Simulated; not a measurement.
# Na2As4In2K4Ga, a composed functional: a self-consistent calculation at fixed positions

Program: an electronic-structure code (development build), plane waves with its own PAW datasets. The cell is a crystal's, with a point defect. It was generated, and needn't be a real material.

## Input

Lengths are in Å, energies in eV and positions fractional. Keys for the starting density, mixing and convergence are left out.

```yaml
crystal:
  lattice:
    - [-0.038577, 0.029333, 7.107602]
    - [6.981175, 0.039385, -0.038508]
    - [3.554339, 7.887137, -3.539998]
  atoms:
    - { symbol: Na, position: [0.255066, 0.003696, 0.993893] }
    - { symbol: Na, position: [0.754233, 0.005949, 0.995262] }
    - { symbol: As, position: [0.609, 0.627933, 0.200479] }
    - { symbol: As, position: [0.394814, 0.383815, 0.806894] }
    - { symbol: As, position: [0.881263, 0.817308, 0.790269] }
    - { symbol: As, position: [0.103543, 0.18793, 0.205966] }
    - { symbol: In, position: [0.750755, 0.501915, 0.001875] }
    - { symbol: In, position: [0.249194, 0.499019, 0.000599] }
    - { symbol: K, position: [0.818207, 0.420103, 0.642522] }
    - { symbol: K, position: [0.176275, 0.573586, 0.356771] }
    - { symbol: K, position: [0.675947, 0.061504, 0.354381] }
    - { symbol: K, position: [0.320725, 0.939337, 0.654928] }
    - { symbol: Ga, position: [0.184947, 0.218987, 0.730282] }
kpoints:
  mp_grid: { grid: [3, 3, 3], shift: [0.0, 0.5, 0.0] }
magnetization:
  spin_polarized: false
scf:
  occupations: { method: fermi_dirac }
  lower_state_search: "off"
hamiltonian:
  pseudopotentials: { kind: paw }
  xc: { exchange: { rpw86: 0.76, b88: 0.24 }, correlation: vwn5 }
basis:
  ecutwfc: 420
```

## Result

- Free energy: -44222.2390 eV per cell, -3401.7107 eV per atom (its zero depends on the PAW datasets)
- Energy extrapolated to zero smearing: -44222.1736 eV per cell
- Valence electrons: 153
- k-points at the start of the run: 14
- Spin: not polarised

Electrons near each atom are the smooth valence density's integral over a sphere (radii in Å: Na 1.40, As 1.40, In 1.40, K 1.40, Ga 1.40). The spheres may overlap, only waves up to 11 Å⁻¹ are summed, and the values aren't ionic charges.

| Atom | Electrons |
|---|---|
| Na 1 | 8.51 |
| Na 2 | 8.28 |
| As 3 | 13.99 |
| As 4 | 14.57 |
| As 5 | 13.98 |
| As 6 | 13.99 |
| In 7 | 11.47 |
| In 8 | 11.46 |
| K 9 | 7.90 |
| K 10 | 7.83 |
| K 11 | 7.83 |
| K 12 | 7.92 |
| Ga 13 | 12.76 |

Long-wave Fourier components of the smooth valence density, as its integral over the cell times exp(-iG·r), in electrons:

| h k l | d, Å | Re | Im |
|---|---|---|---|
| 0 0 1 | 7.881 | 36.3 | 12.5 |
| 1 0 0 | 6.500 | 4.37 | -9.50 |
| 1 0 -1 | 6.459 | -12.6 | -3.05 |
| 0 1 1 | 6.410 | -3.98 | 4.37 |
| 0 1 0 | 6.356 | -12.1 | -11.8 |
| 1 -1 -1 | 5.008 | 0.90 | -11.1 |
| 1 1 0 | 4.953 | -14.0 | -6.97 |
| 1 0 1 | 4.242 | 7.32 | 4.17 |
| 1 -1 -2 | 4.231 | -34.8 | -1.18 |
| 1 -1 0 | 4.223 | 36.8 | 4.27 |
| 0 1 2 | 4.221 | -6.61 | 8.13 |
| 1 1 1 | 4.220 | -18.6 | -7.26 |
| 1 0 -2 | 4.208 | -4.43 | 11.2 |
| 0 1 -1 | 4.175 | -12.9 | -2.17 |

This state isn't known to be the ground state.
